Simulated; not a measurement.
# Y3Ga3Mg3, PBEsol with spin-orbit coupling: a self-consistent calculation at fixed positions

Program: an electronic-structure code (development build), plane waves with its own PAW datasets. The cell is strained, with displaced atoms. It was generated, and needn't be a real material.

## Input

Lengths are in Å, energies in eV and positions fractional. Keys for the starting density, mixing and convergence are left out.

```yaml
crystal:
  lattice:
    - [3.51075, 6.474053, -0.083012]
    - [-3.631409, 6.543715, -0.274178]
    - [0.116255, -0.125413, 4.70848]
  atoms:
    - { symbol: "Y", position: [0.556023, 0.48699, 0.454835] }
    - { symbol: "Y", position: [0.421407, 0.968971, 0.462821] }
    - { symbol: "Y", position: [0.056036, 0.541176, 0.523355] }
    - { symbol: Ga, position: [0.385242, 0.309129, 0.969841] }
    - { symbol: Ga, position: [0.658365, 0.674075, 0.068064] }
    - { symbol: Ga, position: [0.039393, 0.931488, 0.459478] }
    - { symbol: Mg, position: [0.216537, 0.737613, 0.024089] }
    - { symbol: Mg, position: [0.779224, 0.966651, 0.046202] }
    - { symbol: Mg, position: [0.962666, 0.241538, 0.031479] }
kpoints:
  mp_grid: { grid: [3, 3, 4], shift: [0.5, 0.0, 0.5] }
magnetization:
  noncollinear: true
  spin_orbit: true
scf:
  occupations: { method: fermi_dirac }
hamiltonian:
  pseudopotentials: { kind: paw_fr }
  xc: pbesol
basis:
  ecutwfc: 420
```

## Result

- Free energy: -28355.3593 eV per cell, -3150.5955 eV per atom (its zero depends on the PAW datasets)
- Energy extrapolated to zero smearing: -28355.2940 eV per cell
- Valence electrons: 102
- k-points at the start of the run: 18
- Spin: spinor wavefunctions, with every site's spin moment under 0.01 μB

Electrons near each atom are the smooth valence density's integral over a sphere (radii in Å: Y 1.40, Ga 1.40, Mg 1.40). The spheres may overlap, only waves up to 11 Å⁻¹ are summed, and the values aren't ionic charges.

| Atom | Electrons |
|---|---|
| Y 1 | 8.89 |
| Y 2 | 8.88 |
| Y 3 | 8.82 |
| Ga 4 | 11.98 |
| Ga 5 | 12.17 |
| Ga 6 | 12.12 |
| Mg 7 | 9.16 |
| Mg 8 | 9.02 |
| Mg 9 | 8.86 |

Long-wave Fourier components of the smooth valence density, as its integral over the cell times exp(-iG·r), in electrons:

| h k l | d, Å | Re | Im |
|---|---|---|---|
| 1 1 0 | 6.501 | 7.06 | 3.00 |
| 0 1 0 | 6.300 | 0.76 | 9.63 |
| 1 0 0 | 6.210 | 0.48 | -2.89 |
| 0 0 1 | 4.699 | 12.2 | -13.6 |
| 1 1 -1 | 3.908 | 1.86 | 8.08 |
| 0 1 -1 | 3.901 | -10.3 | -2.22 |
| 1 0 1 | 3.781 | -0.47 | 8.53 |
| 1 2 0 | 3.732 | 10.5 | 8.70 |
| 1 1 1 | 3.715 | -10.2 | -0.13 |
| 1 0 -1 | 3.714 | -12.1 | 8.00 |
| 2 1 0 | 3.676 | 22.6 | -2.23 |
| 0 1 1 | 3.645 | 3.12 | -9.65 |
| 1 -1 0 | 3.567 | 14.1 | -0.20 |
| 2 2 0 | 3.251 | -2.85 | 2.46 |

This state isn't known to be the ground state.
